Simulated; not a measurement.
# YGe2Al2, PBE: a self-consistent calculation at fixed positions

Program: an electronic-structure code (development build), plane waves with its own PAW datasets. The cell is strained, with displaced atoms. It was generated, and needn't be a real material.

## Input

Lengths are in Å, energies in eV and positions fractional. Keys for the starting density, mixing and convergence are left out.

```yaml
crystal:
  lattice:
    - [4.152095, 0.009274, 0.011034]
    - [-2.068016, 3.515022, -0.021021]
    - [0.017578, -0.02852, 6.737178]
  atoms:
    - { symbol: "Y", position: [0.026938, 0.994571, 0.027811] }
    - { symbol: Ge, position: [0.31828, 0.668143, 0.245187] }
    - { symbol: Ge, position: [0.6253, 0.310882, 0.778879] }
    - { symbol: Al, position: [0.307097, 0.686489, 0.603457] }
    - { symbol: Al, position: [0.739602, 0.375796, 0.368473] }
kpoints:
  mp_grid: { grid: [5, 5, 3], shift: [0.0, 0.0, 0.5] }
magnetization:
  spin_polarized: false
scf:
  occupations: { method: cold, width: 0.0784 }
  lower_state_search: "off"
hamiltonian:
  pseudopotentials: { kind: paw }
  xc: pbe
basis:
  ecutwfc: 420
```

## Result

- Free energy: -13514.3849 eV per cell, -2702.8770 eV per atom (its zero depends on the PAW datasets)
- Energy extrapolated to zero smearing: -13514.3853 eV per cell
- Valence electrons: 45
- k-points at the start of the run: 38
- Spin: not polarised

Electrons near each atom are the smooth valence density's integral over a sphere (radii in Å: Y 1.40, Ge 1.40, Al 1.40). The spheres may overlap, only waves up to 11 Å⁻¹ are summed, and the values aren't ionic charges.

| Atom | Electrons |
|---|---|
| Y 1 | 9.02 |
| Ge 2 | 13.47 |
| Ge 3 | 13.14 |
| Al 4 | 2.19 |
| Al 5 | 2.30 |

Long-wave Fourier components of the smooth valence density, as its integral over the cell times exp(-iG·r), in electrons:

| h k l | d, Å | Re | Im |
|---|---|---|---|
| 0 0 1 | 6.737 | 8.57 | -2.09 |
| 1 0 0 | 3.583 | -6.06 | -3.18 |
| 1 -1 0 | 3.569 | -5.55 | -2.52 |
| 0 1 0 | 3.519 | -3.92 | -0.20 |
| 0 0 2 | 3.369 | -14.4 | 1.03 |
| 1 -1 1 | 3.166 | 21.5 | -1.47 |
| 1 0 1 | 3.164 | -11.3 | -3.77 |
| 1 0 -1 | 3.163 | 19.6 | 4.03 |
| 1 -1 -1 | 3.142 | -11.3 | -3.67 |
| 0 1 -1 | 3.131 | -12.1 | -1.87 |
| 0 1 1 | 3.108 | 22.1 | -0.88 |
| 1 -1 2 | 2.461 | 14.9 | -2.54 |
| 1 0 2 | 2.454 | 9.91 | -1.82 |
| 1 0 -2 | 2.454 | 15.8 | 4.66 |

This state isn't known to be the ground state.
